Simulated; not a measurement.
# Cu10As4, a composed functional: a self-consistent calculation at fixed positions

Program: an electronic-structure code (development build), plane waves with its own PAW datasets. The cell is strained, with displaced atoms. It was generated, and needn't be a real material.

## Input

Lengths are in Å, energies in eV and positions fractional. Keys for the starting density, mixing and convergence are left out.

```yaml
crystal:
  lattice:
    - [0.047341, -0.006632, 5.466365]
    - [6.212186, -0.035421, 0.051531]
    - [3.048119, 5.918246, -2.714408]
  atoms:
    - { symbol: Cu, position: [0.415827, 0.884027, 0.83814] }
    - { symbol: Cu, position: [0.545106, 0.120444, 0.153528] }
    - { symbol: Cu, position: [0.063436, 0.711639, 0.172646] }
    - { symbol: Cu, position: [0.96594, 0.236666, 0.835206] }
    - { symbol: Cu, position: [0.507411, 0.733391, 0.502601] }
    - { symbol: Cu, position: [0.004847, 0.238495, 0.408569] }
    - { symbol: Cu, position: [0.464072, 0.224309, 0.478407] }
    - { symbol: Cu, position: [0.997245, 0.689838, 0.536097] }
    - { symbol: Cu, position: [0.236331, 0.543191, 0.99653] }
    - { symbol: Cu, position: [0.712126, 0.535121, 0.95127] }
    - { symbol: As, position: [0.098355, 0.162932, 0.195761] }
    - { symbol: As, position: [0.908624, 0.865914, 0.721756] }
    - { symbol: As, position: [0.391896, 0.387015, 0.750398] }
    - { symbol: As, position: [0.665059, 0.599401, 0.251898] }
kpoints:
  mp_grid: { grid: [4, 3, 3], shift: [0.0, 0.0, 0.0] }
magnetization:
  spin_polarized: false
scf:
  occupations: { method: gaussian, width: 0.0168 }
  lower_state_search: "off"
hamiltonian:
  pseudopotentials: { kind: paw }
  xc: { exchange: b88, correlation: lyp }
basis:
  ecutwfc: 420
```

## Result

- Free energy: -85803.9976 eV per cell, -6128.8570 eV per atom (its zero depends on the PAW datasets)
- Energy extrapolated to zero smearing: -85803.9970 eV per cell
- Valence electrons: 250
- k-points at the start of the run: 19
- Spin: not polarised

Electrons near each atom are the smooth valence density's integral over a sphere (radii in Å: Cu 1.40, As 1.40). The spheres may overlap, only waves up to 11 Å⁻¹ are summed, and the values aren't ionic charges.

| Atom | Electrons |
|---|---|
| Cu 1 | 18.59 |
| Cu 2 | 18.47 |
| Cu 3 | 18.49 |
| Cu 4 | 18.52 |
| Cu 5 | 18.59 |
| Cu 6 | 19.09 |
| Cu 7 | 18.59 |
| Cu 8 | 18.90 |
| Cu 9 | 18.99 |
| Cu 10 | 18.97 |
| As 11 | 14.73 |
| As 12 | 14.45 |
| As 13 | 14.31 |
| As 14 | 14.31 |

Long-wave Fourier components of the smooth valence density, as its integral over the cell times exp(-iG·r), in electrons:

| h k l | d, Å | Re | Im |
|---|---|---|---|
| 0 0 1 | 5.932 | 5.88 | -1.37 |
| 0 1 0 | 5.529 | -20.0 | 4.35 |
| 0 1 1 | 5.477 | -25.7 | -0.02 |
| 1 0 -1 | 4.969 | -1.33 | 1.06 |
| 1 0 0 | 4.960 | 3.83 | -8.02 |
| 1 1 0 | 4.138 | -11.4 | -3.88 |
| 1 -1 -1 | 4.069 | -1.53 | -2.46 |
| 1 1 -1 | 3.409 | 7.24 | -13.9 |
| 1 1 1 | 3.379 | 11.2 | 3.51 |
| 1 -1 0 | 3.365 | 2.23 | -2.93 |
| 0 1 -1 | 3.353 | -3.96 | -0.27 |
| 1 -1 -2 | 3.347 | 17.9 | -1.60 |
| 0 1 2 | 3.319 | -6.22 | 5.05 |
| 1 0 -2 | 3.208 | -11.3 | -1.31 |

This state isn't known to be the ground state.
